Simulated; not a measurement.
# Cs4Au4Cl11, r2SCAN: a self-consistent calculation at fixed positions

Program: an electronic-structure code (development build), plane waves with its own PAW datasets. The cell is a crystal's, with a point defect. It was generated, and needn't be a real material.

## Input

Lengths are in Å, energies in eV and positions fractional. Keys for the starting density, mixing and convergence are left out.

```yaml
crystal:
  lattice:
    - [-5.228355, 10.457565, 5.170927]
    - [5.185886, -0.014134, 5.156726]
    - [5.209643, 5.238372, -0.037891]
  atoms:
    - { symbol: Cs, position: [0.122292, 0.364876, 0.257397] }
    - { symbol: Cs, position: [0.627023, 0.884333, 0.239764] }
    - { symbol: Cs, position: [0.380938, 0.125849, 0.761534] }
    - { symbol: Cs, position: [0.881836, 0.60756, 0.763385] }
    - { symbol: Au, position: [0.268121, 0.734849, 0.459611] }
    - { symbol: Au, position: [0.752482, 0.251845, 0.475469] }
    - { symbol: Au, position: [0.986639, 0.984858, 0.031032] }
    - { symbol: Au, position: [0.505033, 0.504124, 0.003578] }
    - { symbol: Cl, position: [0.375677, 0.648195, 0.225998] }
    - { symbol: Cl, position: [0.875692, 0.123222, 0.229793] }
    - { symbol: Cl, position: [0.112365, 0.869655, 0.250559] }
    - { symbol: Cl, position: [0.625653, 0.3652, 0.267557] }
    - { symbol: Cl, position: [0.111865, 0.858315, 0.802743] }
    - { symbol: Cl, position: [0.616132, 0.361788, 0.775317] }
    - { symbol: Cl, position: [0.37403, 0.622993, 0.753687] }
    - { symbol: Cl, position: [0.877312, 0.099709, 0.777781] }
    - { symbol: Cl, position: [0.110025, 0.358074, 0.762484] }
    - { symbol: Cl, position: [0.618326, 0.907327, 0.734408] }
    - { symbol: Cl, position: [0.379635, 0.129401, 0.264278] }
kpoints:
  mp_grid: { grid: [2, 3, 3], shift: [0.0, 0.0, 0.5] }
magnetization:
  spin_polarized: false
scf:
  occupations: { method: fermi_dirac }
  lower_state_search: "off"
hamiltonian:
  pseudopotentials: { kind: paw }
  xc: r2scan
basis:
  ecutwfc: 500
```

## Result

- Free energy: -87337.7755 eV per cell, -4596.7250 eV per atom (its zero depends on the PAW datasets)
- Energy extrapolated to zero smearing: -87337.7040 eV per cell
- Valence electrons: 189
- k-points at the start of the run: 10
- Spin: not polarised

Electrons near each atom are the smooth valence density's integral over a sphere (radii in Å: Cs 1.40, Au 1.40, Cl 1.28). The spheres may overlap, only waves up to 11 Å⁻¹ are summed, and the values aren't ionic charges.

| Atom | Electrons |
|---|---|
| Cs 1 | 6.67 |
| Cs 2 | 6.68 |
| Cs 3 | 6.68 |
| Cs 4 | 6.68 |
| Au 5 | 17.71 |
| Au 6 | 17.68 |
| Au 7 | 17.81 |
| Au 8 | 17.63 |
| Cl 9 | 6.34 |
| Cl 10 | 6.28 |
| Cl 11 | 6.20 |
| Cl 12 | 6.23 |
| Cl 13 | 6.18 |
| Cl 14 | 6.19 |
| Cl 15 | 6.17 |
| Cl 16 | 6.20 |
| Cl 17 | 6.21 |
| Cl 18 | 6.21 |
| Cl 19 | 6.18 |

Long-wave Fourier components of the smooth valence density, as its integral over the cell times exp(-iG·r), in electrons:

| h k l | d, Å | Re | Im |
|---|---|---|---|
| 1 0 0 | 12.037 | -5.76 | -1.62 |
| 1 0 1 | 6.323 | -1.51 | 2.77 |
| 0 1 1 | 6.264 | 1.23 | -3.48 |
| 0 1 0 | 6.251 | 4.94 | -3.76 |
| 0 0 1 | 6.044 | 5.93 | -4.42 |
| 2 0 0 | 6.018 | 5.95 | 0.10 |
| 1 -1 0 | 6.007 | -2.36 | 8.98 |
| 1 1 1 | 5.985 | 2.99 | -13.4 |
| 2 0 1 | 5.237 | 56.3 | 4.39 |
| 1 -1 -1 | 5.208 | 54.6 | -5.46 |
| 1 1 0 | 5.179 | 67.2 | 4.02 |
| 1 0 -1 | 4.793 | 8.15 | -0.39 |
| 2 -1 0 | 4.787 | 3.70 | 3.98 |
| 2 1 1 | 4.760 | 6.11 | -2.53 |

This state isn't known to be the ground state.
